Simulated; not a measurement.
# O4Ca2Nb2Cl2, PBE: a self-consistent calculation at fixed positions

Program: an electronic-structure code (development build), plane waves with its own PAW datasets. The cell is a known structure type with other elements put in, then strained and with its atoms displaced. It was generated, and needn't be a real material.

## Input

Lengths are in Å, energies in eV and positions fractional. Keys for the starting density, mixing and convergence are left out.

```yaml
crystal:
  lattice:
    - [0.009167, 4.023527, -0.078181]
    - [5.003394, -1.999791, 0.058852]
    - [2.008186, 0.177871, -8.36945]
  atoms:
    - { symbol: O, position: [0.687376, 0.380471, 0.932267] }
    - { symbol: O, position: [0.308962, 0.599869, 0.074674] }
    - { symbol: Ca, position: [0.590257, 0.212345, 0.687696] }
    - { symbol: Ca, position: [0.41509, 0.787294, 0.291437] }
    - { symbol: Nb, position: [0.138558, 0.266862, 0.006188] }
    - { symbol: Nb, position: [0.877284, 0.711368, 0.010598] }
    - { symbol: Cl, position: [0.339111, 0.687054, 0.62314] }
    - { symbol: Cl, position: [0.618367, 0.311797, 0.361872] }
    - { symbol: O, position: [0.089576, 0.077531, 0.842514] }
    - { symbol: O, position: [0.969174, 0.957849, 0.160227] }
kpoints:
  mp_grid: { grid: [5, 4, 2], shift: [0.0, 0.0, 0.0] }
magnetization:
  spin_polarized: false
scf:
  occupations: { method: fermi_dirac }
  lower_state_search: "off"
hamiltonian:
  pseudopotentials: { kind: paw }
  xc: pbe
basis:
  ecutwfc: 420
```

## Result

- Free energy: -17177.6472 eV per cell, -1717.7647 eV per atom (its zero depends on the PAW datasets)
- Energy extrapolated to zero smearing: -17177.5807 eV per cell
- Valence electrons: 84
- k-points at the start of the run: 22
- Spin: not polarised

Electrons near each atom are the smooth valence density's integral over a sphere (radii in Å: O 0.95, Ca 1.40, Nb 1.40, Cl 1.28). The spheres may overlap, only waves up to 11 Å⁻¹ are summed, and the values aren't ionic charges.

| Atom | Electrons |
|---|---|
| O 1 | 5.80 |
| O 2 | 5.85 |
| Ca 3 | 8.52 |
| Ca 4 | 8.58 |
| Nb 5 | 12.65 |
| Nb 6 | 12.07 |
| Cl 7 | 6.25 |
| Cl 8 | 6.26 |
| O 9 | 5.83 |
| O 10 | 5.92 |

Long-wave Fourier components of the smooth valence density, as its integral over the cell times exp(-iG·r), in electrons:

| h k l | d, Å | Re | Im |
|---|---|---|---|
| 0 0 1 | 8.372 | 25.7 | -2.30 |
| 0 1 0 | 4.874 | -2.30 | -1.79 |
| 0 1 1 | 4.708 | 9.31 | -0.59 |
| 0 0 2 | 4.186 | 8.15 | -3.58 |
| 0 1 -1 | 3.846 | -15.6 | -0.93 |
| 1 -1 0 | 3.723 | 3.46 | -2.22 |
| 1 0 0 | 3.711 | -0.17 | -2.88 |
| 0 1 2 | 3.612 | -4.13 | -0.29 |
| 1 0 1 | 3.561 | 17.4 | -1.10 |
| 1 -1 -1 | 3.468 | 10.7 | 0.31 |
| 1 -1 1 | 3.340 | 23.8 | -2.03 |
| 1 0 -1 | 3.246 | 20.6 | -1.09 |
| 1 0 2 | 2.966 | 6.41 | -0.94 |
| 0 1 -2 | 2.867 | -19.1 | -0.89 |

This state isn't known to be the ground state.
